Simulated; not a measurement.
# BiKCl6Cs2, PBE: a self-consistent calculation at fixed positions

Program: an electronic-structure code (development build), plane waves with its own PAW datasets. The cell is a known structure type with other elements put in, then strained and with its atoms displaced. It was generated, and needn't be a real material.

## Input

Lengths are in Å, energies in eV and positions fractional. Keys for the starting density, mixing and convergence are left out.

```yaml
crystal:
  lattice:
    - [0.042274, 5.67986, 5.600651]
    - [5.451025, 0.183836, 5.45909]
    - [5.580018, 5.66729, 0.054844]
  atoms:
    - { symbol: Bi, position: [0.986956, 0.000641, 0.034813] }
    - { symbol: K, position: [0.516234, 0.472867, 0.482904] }
    - { symbol: Cl, position: [0.758102, 0.231219, 0.21821] }
    - { symbol: Cl, position: [0.190556, 0.804377, 0.222856] }
    - { symbol: Cl, position: [0.276161, 0.766321, 0.724941] }
    - { symbol: Cl, position: [0.741787, 0.209014, 0.811334] }
    - { symbol: Cl, position: [0.203124, 0.256653, 0.815188] }
    - { symbol: Cl, position: [0.800261, 0.73158, 0.282669] }
    - { symbol: Cs, position: [0.24111, 0.251111, 0.29018] }
    - { symbol: Cs, position: [0.746096, 0.75868, 0.766839] }
kpoints:
  mp_grid: { grid: [3, 3, 3], shift: [0.5, 0.0, 0.5] }
magnetization:
  spin_polarized: false
scf:
  occupations: { method: fermi_dirac, width: 0.0885 }
  lower_state_search: "off"
hamiltonian:
  pseudopotentials: { kind: paw }
  xc: pbe
basis:
  ecutwfc: 420
```

## Result

- Free energy: -31766.3224 eV per cell, -3176.6322 eV per atom (its zero depends on the PAW datasets)
- Energy extrapolated to zero smearing: -31766.3224 eV per cell
- Valence electrons: 84
- k-points at the start of the run: 14
- Spin: not polarised

Electrons near each atom are the smooth valence density's integral over a sphere (radii in Å: Bi 1.40, K 1.40, Cl 1.28, Cs 1.40). The spheres may overlap, only waves up to 11 Å⁻¹ are summed, and the values aren't ionic charges.

| Atom | Electrons |
|---|---|
| Bi 1 | 13.12 |
| K 2 | 7.87 |
| Cl 3 | 6.39 |
| Cl 4 | 6.45 |
| Cl 5 | 6.20 |
| Cl 6 | 6.25 |
| Cl 7 | 6.25 |
| Cl 8 | 6.27 |
| Cs 9 | 6.67 |
| Cs 10 | 6.67 |

Long-wave Fourier components of the smooth valence density, as its integral over the cell times exp(-iG·r), in electrons:

| h k l | d, Å | Re | Im |
|---|---|---|---|
| 1 1 1 | 6.486 | 10.9 | -2.96 |
| 1 0 0 | 6.422 | 10.0 | 2.16 |
| 0 0 1 | 6.403 | 8.50 | -3.67 |
| 0 1 0 | 6.206 | 9.26 | -1.48 |
| 1 0 1 | 5.577 | 18.8 | -3.73 |
| 1 1 0 | 5.499 | 18.1 | 1.80 |
| 0 1 1 | 5.492 | 17.6 | -5.04 |
| 2 1 1 | 3.988 | 17.4 | -1.59 |
| 1 1 2 | 3.976 | 13.9 | -12.2 |
| 1 0 -1 | 3.919 | 15.7 | 6.73 |
| 1 2 1 | 3.854 | 15.2 | 0.64 |
| 1 -1 0 | 3.853 | 15.6 | -1.64 |
| 0 1 -1 | 3.848 | 16.8 | -1.61 |
| 2 1 2 | 3.412 | 2.16 | -5.18 |

This state isn't known to be the ground state.
